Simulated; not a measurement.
# Se2Rh, r2SCAN with spin-orbit coupling: a self-consistent calculation at fixed positions

Program: an electronic-structure code (development build), plane waves with its own PAW datasets. The cell is a known structure type with other elements put in, then strained and with its atoms displaced. It was generated, and needn't be a real material.

## Input

Lengths are in Å, energies in eV and positions fractional. Keys for the starting density, mixing and convergence are left out.

```yaml
crystal:
  lattice:
    - [3.834576, -0.058304, -0.044289]
    - [-1.967781, 3.18421, -0.024596]
    - [-0.059775, -0.072843, 4.800042]
  atoms:
    - { symbol: Se, position: [0.351137, 0.682671, 0.26902] }
    - { symbol: Se, position: [0.660488, 0.346409, 0.751295] }
    - { symbol: Rh, position: [0.03378, 0.047218, 0.011418], spin: 1, spin_axis: [-0.01245, -0.01517, 0.99981] }
kpoints:
  mp_grid: { grid: [6, 6, 4], shift: [0.0, 0.0, 0.5] }
magnetization:
  noncollinear: true
  spin_orbit: true
scf:
  occupations: { method: fermi_dirac }
hamiltonian:
  pseudopotentials: { kind: paw_fr }
  xc: r2scan
basis:
  ecutwfc: 500
```

## Result

- Free energy: -17359.2117 eV per cell, -5786.4039 eV per atom (its zero depends on the PAW datasets)
- Energy extrapolated to zero smearing: -17359.1823 eV per cell
- Valence electrons: 49
- k-points at the start of the run: 144
- Spin: spinor wavefunctions, with every site's spin moment under 0.01 μB

Electrons near each atom are the smooth valence density's integral over a sphere (radii in Å: Se 1.40, Rh 1.40). The spheres may overlap, only waves up to 11 Å⁻¹ are summed, and the values aren't ionic charges.

| Atom | Electrons |
|---|---|
| Se 1 | 15.12 |
| Se 2 | 15.08 |
| Rh 3 | 16.48 |

Long-wave Fourier components of the smooth valence density, as its integral over the cell times exp(-iG·r), in electrons:

| h k l | d, Å | Re | Im |
|---|---|---|---|
| 0 0 1 | 4.797 | 12.4 | -0.90 |
| 1 -1 0 | 3.322 | 1.38 | 0.42 |
| 1 0 0 | 3.230 | -1.68 | -1.93 |
| 0 1 0 | 3.153 | -0.30 | -2.26 |
| 1 -1 -1 | 2.738 | -7.89 | -0.56 |
| 1 0 -1 | 2.726 | 27.1 | -0.92 |
| 1 -1 1 | 2.724 | 28.5 | -0.04 |
| 0 1 -1 | 2.672 | -7.49 | -1.70 |
| 1 0 1 | 2.635 | -6.56 | -1.10 |
| 0 1 1 | 2.599 | 26.0 | -6.10 |
| 0 0 2 | 2.399 | -9.68 | 1.10 |
| 1 0 -2 | 1.960 | 13.5 | 0.20 |
| 1 -1 -2 | 1.950 | 14.2 | 2.93 |
| 1 -1 2 | 1.940 | 11.4 | -0.75 |

This state isn't known to be the ground state.
